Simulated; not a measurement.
# Cs4Si2Ga4, PBE with spin-orbit coupling: a self-consistent calculation at fixed positions

Program: an electronic-structure code (development build), plane waves with its own PAW datasets. The cell is a known structure type with other elements put in, then strained and with its atoms displaced. It was generated, and needn't be a real material.

## Input

Lengths are in Å, energies in eV and positions fractional. Keys for the starting density, mixing and convergence are left out.

```yaml
crystal:
  lattice:
    - [-0.077214, 0.009008, 6.348681]
    - [7.218379, -3.74222, 3.082283]
    - [7.320066, 3.788847, -3.255775]
  atoms:
    - { symbol: Cs, position: [0.349448, 0.018116, 0.678769] }
    - { symbol: Cs, position: [0.693838, 0.935719, 0.36215] }
    - { symbol: Cs, position: [0.161818, 0.673765, 0.042325] }
    - { symbol: Cs, position: [0.790949, 0.3216, 0.96196] }
    - { symbol: Si, position: [0.28437, 0.467146, 0.496397] }
    - { symbol: Si, position: [0.745357, 0.500896, 0.493942] }
    - { symbol: Ga, position: [0.378359, 0.745189, 0.425166] }
    - { symbol: Ga, position: [0.593196, 0.284076, 0.51326] }
    - { symbol: Ga, position: [0.123123, 0.463476, 0.739973] }
    - { symbol: Ga, position: [0.816442, 0.576103, 0.24071] }
kpoints:
  mp_grid: { grid: [4, 3, 3], shift: [0.5, 0.5, 0.0] }
magnetization:
  noncollinear: true
  spin_orbit: true
scf:
  occupations: { method: fermi_dirac }
hamiltonian:
  pseudopotentials: { kind: paw_fr }
  xc: pbe
basis:
  ecutwfc: 420
```

## Result

- Free energy: -39100.9179 eV per cell, -3910.0918 eV per atom (its zero depends on the PAW datasets)
- Energy extrapolated to zero smearing: -39100.8158 eV per cell
- Valence electrons: 96
- k-points at the start of the run: 18
- Spin: spinor wavefunctions, with every site's spin moment under 0.01 μB

Electrons near each atom are the smooth valence density's integral over a sphere (radii in Å: Cs 1.40, Si 1.40, Ga 1.40). The spheres may overlap, only waves up to 11 Å⁻¹ are summed, and the values aren't ionic charges.

| Atom | Electrons |
|---|---|
| Cs 1 | 6.71 |
| Cs 2 | 6.74 |
| Cs 3 | 6.72 |
| Cs 4 | 6.71 |
| Si 5 | 3.73 |
| Si 6 | 3.65 |
| Ga 7 | 12.12 |
| Ga 8 | 12.43 |
| Ga 9 | 11.95 |
| Ga 10 | 12.03 |

Long-wave Fourier components of the smooth valence density, as its integral over the cell times exp(-iG·r), in electrons:

| h k l | d, Å | Re | Im |
|---|---|---|---|
| 0 1 1 | 7.268 | 16.8 | 1.22 |
| 0 0 1 | 6.711 | -23.1 | -3.84 |
| 0 1 0 | 6.675 | -24.4 | 4.27 |
| 1 0 -1 | 5.869 | 4.57 | -3.50 |
| 1 1 0 | 5.766 | -2.80 | -0.01 |
| 1 0 0 | 4.863 | -6.35 | 2.29 |
| 1 1 -1 | 4.849 | 3.93 | 2.65 |
| 0 1 2 | 4.088 | -2.53 | -3.85 |
| 1 0 -2 | 4.076 | -15.5 | 7.85 |
| 1 -1 -1 | 4.069 | 8.90 | 4.87 |
| 0 2 1 | 4.064 | -7.05 | 1.56 |
| 1 1 1 | 4.015 | -13.3 | -5.01 |
| 1 2 0 | 3.992 | 16.5 | -5.23 |
| 1 -1 -2 | 3.897 | 6.65 | -0.71 |

This state isn't known to be the ground state.
